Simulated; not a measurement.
# IrHg2, a composed functional: a self-consistent calculation at fixed positions

Program: an electronic-structure code (development build), plane waves with its own PAW datasets. The cell is a known structure type with other elements put in, then strained and with its atoms displaced. It was generated, and needn't be a real material.

## Input

Lengths are in Å, energies in eV and positions fractional. Keys for the starting density, mixing and convergence are left out.

```yaml
crystal:
  lattice:
    - [4.645637, -0.087702, -0.004069]
    - [-0.087702, 4.665735, 0.03404]
    - [-0.002681, 0.022424, 3.008464]
  atoms:
    - { symbol: Ir, position: [0.031229, 0.983741, 0.029427] }
    - { symbol: Hg, position: [0.946047, 0.49179, 0.46175] }
    - { symbol: Hg, position: [0.512445, 0.003456, 0.48144] }
kpoints:
  mp_grid: { grid: [4, 4, 6], shift: [0.5, 0.5, 0.5] }
magnetization:
  spin_polarized: false
scf:
  occupations: { method: gaussian, width: 0.013 }
  lower_state_search: "off"
hamiltonian:
  pseudopotentials: { kind: paw }
  xc: { exchange: slater, correlation: pbe }
basis:
  ecutwfc: 420
```

## Result

- Free energy: -38428.8733 eV per cell, -12809.6244 eV per atom (its zero depends on the PAW datasets)
- Energy extrapolated to zero smearing: -38428.8730 eV per cell
- Valence electrons: 57
- k-points at the start of the run: 48
- Spin: not polarised

Electrons near each atom are the smooth valence density's integral over a sphere (radii in Å: Ir 1.40, Hg 1.40). The spheres may overlap, only waves up to 11 Å⁻¹ are summed, and the values aren't ionic charges.

| Atom | Electrons |
|---|---|
| Ir 1 | 15.85 |
| Hg 2 | 18.64 |
| Hg 3 | 18.67 |

Long-wave Fourier components of the smooth valence density, as its integral over the cell times exp(-iG·r), in electrons:

| h k l | d, Å | Re | Im |
|---|---|---|---|
| 0 1 0 | 4.663 | 13.4 | 0.19 |
| 1 0 0 | 4.643 | 12.3 | 3.99 |
| 1 -1 0 | 3.354 | -16.1 | -6.29 |
| 1 1 0 | 3.230 | -14.8 | -4.69 |
| 0 0 1 | 3.008 | -14.7 | -6.27 |
| 0 1 1 | 2.545 | 7.74 | 1.35 |
| 1 0 -1 | 2.526 | 7.93 | -3.14 |
| 1 0 1 | 2.523 | 9.19 | -8.39 |
| 0 1 -1 | 2.511 | 7.60 | 1.79 |
| 0 2 0 | 2.331 | 26.2 | 2.03 |
| 2 0 0 | 2.322 | 23.5 | 1.80 |
| 1 -1 -1 | 2.252 | 25.1 | -1.92 |
| 1 -1 1 | 2.227 | 22.8 | 1.95 |
| 1 1 1 | 2.212 | 22.6 | 3.59 |

This state isn't known to be the ground state.
